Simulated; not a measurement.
# Ni2Ca4N4, a composed functional: a self-consistent calculation at fixed positions

Program: an electronic-structure code (development build), plane waves with its own PAW datasets. The cell is strained, with displaced atoms. It was generated, and needn't be a real material.

## Input

Lengths are in Å, energies in eV and positions fractional. Keys for the starting density, mixing and convergence are left out.

```yaml
crystal:
  lattice:
    - [-0.042106, 7.23145, -0.034308]
    - [3.517346, -0.021053, 0.019558]
    - [1.714762, 1.826617, -6.15342]
  atoms:
    - { symbol: Ni, position: [0.011438, 0.895181, 0.96501] }
    - { symbol: Ni, position: [0.516143, 0.999109, 0.979907] }
    - { symbol: Ca, position: [0.197868, 0.330021, 0.304772] }
    - { symbol: Ca, position: [0.66395, 0.359508, 0.319325] }
    - { symbol: Ca, position: [0.317303, 0.630562, 0.673671] }
    - { symbol: Ca, position: [0.813435, 0.603637, 0.688654] }
    - { symbol: "N", position: [0.061427, 0.120925, 0.696595] }
    - { symbol: "N", position: [0.551666, 0.094501, 0.714511] }
    - { symbol: "N", position: [0.421077, 0.830961, 0.264124] }
    - { symbol: "N", position: [0.940721, 0.845797, 0.291433] }
kpoints:
  mp_grid: { grid: [3, 5, 3], shift: [0.5, 0.0, 0.5] }
magnetization:
  spin_polarized: false
scf:
  occupations: { method: fermi_dirac }
  lower_state_search: "off"
hamiltonian:
  pseudopotentials: { kind: paw }
  xc: { exchange: r2scan, correlation: pbe }
basis:
  ecutwfc: 500
```

## Result

- Free energy: -20521.2592 eV per cell, -2052.1259 eV per atom (its zero depends on the PAW datasets)
- Energy extrapolated to zero smearing: -20521.1008 eV per cell
- Valence electrons: 96
- k-points at the start of the run: 23
- Spin: not polarised

Electrons near each atom are the smooth valence density's integral over a sphere (radii in Å: Ni 1.38, Ca 1.40, N 1.02). The spheres may overlap, only waves up to 11 Å⁻¹ are summed, and the values aren't ionic charges.

| Atom | Electrons |
|---|---|
| Ni 1 | 18.12 |
| Ni 2 | 18.72 |
| Ca 3 | 8.64 |
| Ca 4 | 8.53 |
| Ca 5 | 8.57 |
| Ca 6 | 8.54 |
| N 7 | 4.95 |
| N 8 | 5.01 |
| N 9 | 4.93 |
| N 10 | 4.66 |

Long-wave Fourier components of the smooth valence density, as its integral over the cell times exp(-iG·r), in electrons:

| h k l | d, Å | Re | Im |
|---|---|---|---|
| 1 0 0 | 6.920 | -1.60 | -1.00 |
| 0 0 1 | 6.154 | 15.2 | 5.17 |
| 1 0 1 | 5.450 | -1.82 | 3.20 |
| 1 0 -1 | 4.052 | 1.16 | -1.45 |
| 2 0 1 | 3.478 | 26.4 | 0.54 |
| 2 0 0 | 3.460 | 22.8 | -4.32 |
| 0 1 0 | 3.391 | 19.6 | 8.66 |
| 0 1 1 | 3.372 | 21.4 | 13.3 |
| 1 0 2 | 3.174 | -1.45 | 3.63 |
| 1 -1 0 | 3.157 | -2.43 | -8.96 |
| 1 1 1 | 3.121 | -4.28 | 8.57 |
| 0 0 2 | 3.077 | -2.64 | 7.36 |
| 1 -1 -1 | 2.949 | -5.33 | -4.74 |
| 1 1 0 | 2.945 | -1.65 | 7.41 |

This state isn't known to be the ground state.
